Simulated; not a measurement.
# O8Cd2Na2I2, r2SCAN: a self-consistent calculation at fixed positions

Program: an electronic-structure code (development build), plane waves with its own PAW datasets. The cell is a known structure type with other elements put in, then strained and with its atoms displaced. It was generated, and needn't be a real material.

## Input

Lengths are in Å, energies in eV and positions fractional. Keys for the starting density, mixing and convergence are left out.

```yaml
crystal:
  lattice:
    - [3.096404, 4.960156, 0.102969]
    - [3.106521, -4.966573, -0.077475]
    - [-0.030789, -0.138225, -7.5864]
  atoms:
    - { symbol: O, position: [0.721647, 0.838636, 0.75594] }
    - { symbol: O, position: [0.273322, 0.175995, 0.247635] }
    - { symbol: O, position: [0.828885, 0.734184, 0.246588] }
    - { symbol: O, position: [0.162536, 0.265436, 0.743219] }
    - { symbol: Cd, position: [0.206493, 0.809976, 0.756039] }
    - { symbol: Cd, position: [0.797343, 0.203291, 0.26168] }
    - { symbol: Na, position: [0.510777, 0.492924, 0.997651] }
    - { symbol: Na, position: [0.496959, 0.498446, 0.501375] }
    - { symbol: I, position: [0.855372, 0.157034, 0.746914] }
    - { symbol: I, position: [0.148027, 0.835569, 0.250179] }
    - { symbol: O, position: [0.261012, 0.761986, 0.437261] }
    - { symbol: O, position: [0.746188, 0.232943, 0.921985] }
    - { symbol: O, position: [0.747586, 0.25975, 0.568569] }
    - { symbol: O, position: [0.263092, 0.757311, 0.077865] }
kpoints:
  mp_grid: { grid: [4, 4, 3], shift: [0.0, 0.5, 0.5] }
magnetization:
  spin_polarized: false
scf:
  occupations: { method: fermi_dirac }
  lower_state_search: "off"
hamiltonian:
  pseudopotentials: { kind: paw }
  xc: r2scan
basis:
  ecutwfc: 500
```

## Result

- Free energy: -39099.6703 eV per cell, -2792.8336 eV per atom (its zero depends on the PAW datasets)
- Energy extrapolated to zero smearing: -39099.6464 eV per cell
- Valence electrons: 140
- k-points at the start of the run: 24
- Spin: not polarised

Electrons near each atom are the smooth valence density's integral over a sphere (radii in Å: O 0.95, Cd 1.40, Na 1.40, I 1.40). The spheres may overlap, only waves up to 11 Å⁻¹ are summed, and the values aren't ionic charges.

| Atom | Electrons |
|---|---|
| O 1 | 5.91 |
| O 2 | 5.76 |
| O 3 | 5.87 |
| O 4 | 5.98 |
| Cd 5 | 18.63 |
| Cd 6 | 18.61 |
| Na 7 | 8.17 |
| Na 8 | 8.18 |
| I 9 | 18.48 |
| I 10 | 17.84 |
| O 11 | 5.91 |
| O 12 | 5.95 |
| O 13 | 5.91 |
| O 14 | 5.93 |

Long-wave Fourier components of the smooth valence density, as its integral over the cell times exp(-iG·r), in electrons:

| h k l | d, Å | Re | Im |
|---|---|---|---|
| 0 0 1 | 7.582 | -1.17 | 0.37 |
| 0 1 0 | 5.265 | 15.3 | -0.79 |
| 1 0 0 | 5.254 | 13.2 | 0.21 |
| 1 -1 0 | 4.961 | -26.0 | -0.38 |
| 1 0 -1 | 4.373 | -1.34 | -0.74 |
| 0 1 1 | 4.350 | 1.43 | 3.94 |
| 0 1 -1 | 4.300 | -0.29 | 0.10 |
| 1 0 1 | 4.267 | 0.35 | -0.74 |
| 1 -1 -1 | 4.222 | 17.8 | -2.00 |
| 1 -1 1 | 4.084 | -15.6 | -0.56 |
| 0 0 2 | 3.791 | -46.9 | 2.39 |
| 1 0 -2 | 3.113 | -35.0 | 0.05 |
| 1 1 0 | 3.101 | 61.9 | -2.02 |
| 0 1 2 | 3.095 | -35.4 | 1.67 |

This state isn't known to be the ground state.
